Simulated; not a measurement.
# Rh6P4Mg, r2SCAN: a self-consistent calculation at fixed positions

Program: an electronic-structure code (development build), plane waves with its own PAW datasets. The cell matches entry 1522253 of the Crystallography Open Database, at 0.995 times its volume per atom.

## Input

Lengths are in Å, energies in eV and positions fractional. Keys for the starting density, mixing and convergence are left out.

```yaml
crystal:
  lattice:
    - [3.508888, 6.077569, 0.0]
    - [-3.508888, 6.077569, 0.0]
    - [0.0, 0.0, 3.513381]
  atoms:
    - { symbol: Rh, position: [0.1925, 0.615, 0.5] }
    - { symbol: Rh, position: [0.615, 0.1925, 0.5] }
    - { symbol: Rh, position: [0.1925, 0.1925, 0.5] }
    - { symbol: Rh, position: [0.5344, 0.9312, 0.0] }
    - { symbol: Rh, position: [0.9312, 0.5344, 0.0] }
    - { symbol: Rh, position: [0.5344, 0.5344, 0.0] }
    - { symbol: P, position: [0.3333, 0.3334, 0.0] }
    - { symbol: Mg, position: [0.0, 0.0, 0.0] }
    - { symbol: P, position: [0.814, 0.372, 0.5] }
    - { symbol: P, position: [0.372, 0.814, 0.5] }
    - { symbol: P, position: [0.814, 0.814, 0.5] }
kpoints:
  mp_grid: { grid: [3, 3, 5], shift: [0.0, 0.0, 0.5] }
magnetization:
  spin_polarized: false
scf:
  occupations: { method: fermi_dirac }
  lower_state_search: "off"
hamiltonian:
  pseudopotentials: { kind: paw }
  xc: r2scan
basis:
  ecutwfc: 500
```

## Result

- Free energy: -43463.6059 eV per cell, -3951.2369 eV per atom (its zero depends on the PAW datasets)
- Energy extrapolated to zero smearing: -43463.5210 eV per cell
- Valence electrons: 132
- k-points at the start of the run: 12
- Spin: not polarised

Electrons near each atom are the smooth valence density's integral over a sphere (radii in Å: Rh 1.40, P 1.39, Mg 1.40). The spheres may overlap, only waves up to 11 Å⁻¹ are summed, and the values aren't ionic charges.

| Atom | Electrons |
|---|---|
| Rh 1 | 16.70 |
| Rh 2 | 16.70 |
| Rh 3 | 16.70 |
| Rh 4 | 16.63 |
| Rh 5 | 16.63 |
| Rh 6 | 16.63 |
| P 7 | 5.30 |
| Mg 8 | 8.92 |
| P 9 | 5.17 |
| P 10 | 5.17 |
| P 11 | 5.17 |

Long-wave Fourier components of the smooth valence density, as the integral over the cell of the density times exp(-iG·r), in electrons:

| h k l | d, Å | Re | Im |
|---|---|---|---|
| 0 1 0 | 6.078 | -9.04 | -4.43 |
| 1 1 0 | 6.078 | -9.04 | 4.43 |
| 1 0 0 | 6.078 | -9.04 | -4.43 |
| 0 0 1 | 3.513 | 2.84 | 0.00 |
| 1 2 0 | 3.509 | -8.60 | 0.00 |
| 1 -1 0 | 3.509 | -8.60 | 0.00 |
| 2 1 0 | 3.509 | -8.60 | 0.00 |
| 0 1 1 | 3.042 | -4.95 | 18.8 |
| 0 1 -1 | 3.042 | -4.95 | 18.8 |
| 1 0 1 | 3.042 | -4.95 | 18.8 |
| 1 0 -1 | 3.042 | -4.95 | 18.8 |
| 1 1 1 | 3.042 | -4.95 | -18.8 |
| 1 1 -1 | 3.042 | -4.95 | -18.8 |
| 0 2 0 | 3.039 | 15.4 | -20.1 |

This state isn't known to be the ground state.
